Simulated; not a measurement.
# TeIH, r2SCAN: a self-consistent calculation at fixed positions

Program: an electronic-structure code (development build), plane waves with its own PAW datasets. The cell is a known structure type with other elements put in, then strained and with its atoms displaced. It was generated, and needn't be a real material.

## Input

Lengths are in Å, energies in eV and positions fractional. Keys for the starting density, mixing and convergence are left out.

```yaml
crystal:
  lattice:
    - [3.935078, -0.114503, -0.007616]
    - [-2.066701, 3.538718, 0.028768]
    - [-0.011978, 0.045327, 6.299482]
  atoms:
    - { symbol: Te, position: [0.669639, 0.315436, 0.440241] }
    - { symbol: I, position: [0.38169, 0.698668, 0.753463] }
    - { symbol: H, position: [0.976872, 0.013087, 0.975821] }
kpoints:
  mp_grid: { grid: [5, 5, 3], shift: [0.0, 0.5, 0.5] }
magnetization:
  spin_polarized: false
scf:
  occupations: { method: fermi_dirac }
  lower_state_search: "off"
hamiltonian:
  pseudopotentials: { kind: paw }
  xc: r2scan
basis:
  ecutwfc: 500
```

## Result

- Free energy: -14535.4220 eV per cell, -4845.1407 eV per atom (its zero depends on the PAW datasets)
- Energy extrapolated to zero smearing: -14535.3840 eV per cell
- Valence electrons: 34
- k-points at the start of the run: 38
- Spin: not polarised

Electrons near each atom are the smooth valence density's integral over a sphere (radii in Å: Te 1.40, I 1.40, H 0.66). The spheres may overlap, only waves up to 11 Å⁻¹ are summed, and the values aren't ionic charges.

| Atom | Electrons |
|---|---|
| Te 1 | 13.91 |
| I 2 | 14.97 |
| H 3 | 0.47 |

Long-wave Fourier components of the smooth valence density, as its integral over the cell times exp(-iG·r), in electrons:

| h k l | d, Å | Re | Im |
|---|---|---|---|
| 0 0 1 | 6.299 | -11.6 | 9.78 |
| 1 -1 0 | 3.509 | -10.3 | 2.16 |
| 0 1 0 | 3.477 | -6.99 | 1.02 |
| 1 0 0 | 3.340 | -12.2 | 1.56 |
| 0 0 2 | 3.150 | -2.68 | 7.32 |
| 1 -1 -1 | 3.079 | 18.0 | 9.32 |
| 0 1 1 | 3.062 | -8.75 | 6.45 |
| 1 -1 1 | 3.053 | -6.15 | 5.38 |
| 0 1 -1 | 3.026 | 16.9 | 9.96 |
| 1 0 1 | 2.956 | 14.2 | -13.1 |
| 1 0 -1 | 2.946 | -5.03 | -1.96 |
| 1 -1 -2 | 2.356 | -3.25 | -8.37 |
| 0 1 2 | 2.351 | 5.05 | -14.3 |
| 1 -1 2 | 2.332 | 3.97 | -14.3 |

This state isn't known to be the ground state.
